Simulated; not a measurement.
# Mg2CuCe, PBE: a self-consistent calculation at fixed positions

Program: an electronic-structure code (development build), plane waves with its own PAW datasets. The cell is disordered. It was generated, and needn't be a real material.

## Input

Lengths are in Å, energies in eV and positions fractional. Keys for the starting density, mixing and convergence are left out.

```yaml
crystal:
  lattice:
    - [4.184459, 0.718229, 0.030984]
    - [0.922673, 5.660676, -0.751658]
    - [0.347246, -0.542746, 4.858481]
  atoms:
    - { symbol: Mg, position: [0.333145, 0.879404, 0.712576] }
    - { symbol: Mg, position: [0.914246, 0.655811, 0.895385] }
    - { symbol: Cu, position: [0.42184, 0.587177, 0.186001] }
    - { symbol: Ce, position: [0.067069, 0.227062, 0.323691] }
kpoints:
  mp_grid: { grid: [5, 4, 4], shift: [0.0, 0.0, 0.5] }
magnetization:
  spin_polarized: false
scf:
  occupations: { method: fermi_dirac }
  lower_state_search: "off"
hamiltonian:
  pseudopotentials: { kind: paw }
  xc: pbe
basis:
  ecutwfc: 420
```

## Result

- Free energy: -17046.4288 eV per cell, -4261.6072 eV per atom (its zero depends on the PAW datasets)
- Energy extrapolated to zero smearing: -17046.2393 eV per cell
- Valence electrons: 51
- k-points at the start of the run: 40
- Spin: not polarised

Electrons near each atom are the smooth valence density's integral over a sphere (radii in Å: Mg 1.40, Cu 1.40, Ce 1.40). The spheres may overlap, only waves up to 11 Å⁻¹ are summed, and the values aren't ionic charges.

| Atom | Electrons |
|---|---|
| Mg 1 | 9.00 |
| Mg 2 | 9.01 |
| Cu 3 | 18.37 |
| Ce 4 | 9.29 |

Long-wave Fourier components of the smooth valence density, as its integral over the cell times exp(-iG·r), in electrons:

| h k l | d, Å | Re | Im |
|---|---|---|---|
| 0 1 0 | 5.290 | -12.1 | 13.8 |
| 0 0 1 | 4.726 | 7.90 | -9.21 |
| 0 1 -1 | 4.089 | -3.17 | -4.65 |
| 1 0 0 | 3.979 | -5.38 | -13.2 |
| 1 1 0 | 3.888 | 9.01 | -11.4 |
| 1 0 1 | 3.282 | -6.10 | 10.9 |
| 0 1 1 | 3.143 | -15.2 | 22.4 |
| 1 1 -1 | 3.081 | 0.83 | 20.4 |
| 1 1 1 | 2.929 | 1.05 | -8.91 |
| 1 0 -1 | 2.851 | 2.93 | -6.03 |
| 1 -1 0 | 2.756 | 2.35 | 6.56 |
| 1 -1 1 | 2.667 | 22.6 | -16.3 |
| 1 2 0 | 2.667 | -8.31 | -2.03 |
| 0 2 0 | 2.645 | 0.59 | -12.6 |

This state isn't known to be the ground state.
